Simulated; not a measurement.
# CoO2HNLi3, r2SCAN +U: a self-consistent calculation at fixed positions

Program: an electronic-structure code (development build), plane waves with its own PAW datasets. The cell is a stack of two films. It was generated, and needn't be a real material.

## Input

Lengths are in Å, energies in eV and positions fractional. Keys for the starting density, mixing and convergence are left out.

```yaml
crystal:
  lattice:
    - [5.376387, 0.004028, -0.027034]
    - [0.002458, 3.262968, 0.006584]
    - [-0.023158, 0.009242, 4.570475]
  atoms:
    - { symbol: Co, position: [0.038471, 0.481676, 0.178265] }
    - { symbol: O, position: [0.286667, 0.976465, 0.119457] }
    - { symbol: O, position: [0.788371, 0.963883, 0.248542] }
    - { symbol: H, position: [0.539313, 0.960333, 0.178694] }
    - { symbol: "N", position: [0.354964, 0.392443, 0.629086] }
    - { symbol: Li, position: [0.355717, 0.881415, 0.640085] }
    - { symbol: Li, position: [0.692311, 0.36552, 0.638767] }
    - { symbol: Li, position: [0.029033, 0.38557, 0.636287] }
kpoints:
  mp_grid: { grid: [4, 6, 4], shift: [0.5, 0.5, 0.5] }
magnetization:
  spin_polarized: true
scf:
  occupations: { method: fermi_dirac }
hamiltonian:
  pseudopotentials: { kind: paw }
  xc: r2scan
  hubbard: { projectors: atomic, sites: [{ species: Co, l: d, u_eff: 6.62 }] }
basis:
  ecutwfc: 500
```

## Result

- Free energy: -7278.3862 eV per cell, -909.7983 eV per atom (its zero depends on the PAW datasets)
- Energy extrapolated to zero smearing: -7278.3742 eV per cell
- Valence electrons: 44
- k-points at the start of the run: 48
- Spin: collinear
- Total spin moment of the cell: about -2.0 μB

Electrons near each atom are the smooth valence density's integral over a sphere (radii in Å: Co 1.39, O 0.95, H 0.66, N 1.02, Li 1.40). The spheres may overlap, only waves up to 11 Å⁻¹ are summed, and the values aren't ionic charges. The spin moments are the program's own, from other spheres that don't overlap.

| Atom | Electrons | Spin moment, μB |
|---|---|---|
| Co 1 | 16.12 | -2.64 |
| O 2 | 5.60 | 0.10 |
| O 3 | 5.61 | -0.06 |
| H 4 | 0.56 | -0.01 |
| N 5 | 4.82 | 0.55 |
| Li 6 | 5.04 | 0.01 |
| Li 7 | 3.25 | -0.01 |
| Li 8 | 3.76 | -0.01 |

Eigenvalues of the Hubbard occupation matrices (spin up; spin down):

- Co 1 3d: 0.04 0.05 0.22 0.98 1.00; 0.99 1.00 1.00 1.00 1.00

Long-wave Fourier components of the smooth valence density, as its integral over the cell times exp(-iG·r), in electrons:

| h k l | d, Å | Re | Im |
|---|---|---|---|
| 1 0 0 | 5.376 | 10.9 | -7.41 |
| 0 0 1 | 4.570 | 3.10 | -14.4 |
| 1 0 -1 | 3.500 | 4.91 | 10.9 |
| 1 0 1 | 3.465 | 7.46 | -15.8 |
| 0 1 0 | 3.263 | -7.16 | -3.30 |
| 1 1 0 | 2.791 | -12.3 | 1.48 |
| 1 -1 0 | 2.788 | -11.8 | 4.54 |
| 2 0 0 | 2.688 | 2.44 | 1.02 |
| 0 1 1 | 2.661 | 3.23 | 2.72 |
| 0 1 -1 | 2.651 | -1.94 | 1.52 |
| 1 -1 -1 | 2.389 | -9.63 | -9.08 |
| 1 1 -1 | 2.384 | -7.94 | -12.4 |
| 1 1 1 | 2.380 | -2.41 | 8.39 |
| 1 -1 1 | 2.371 | -0.75 | 7.07 |

This state isn't known to be the ground state.
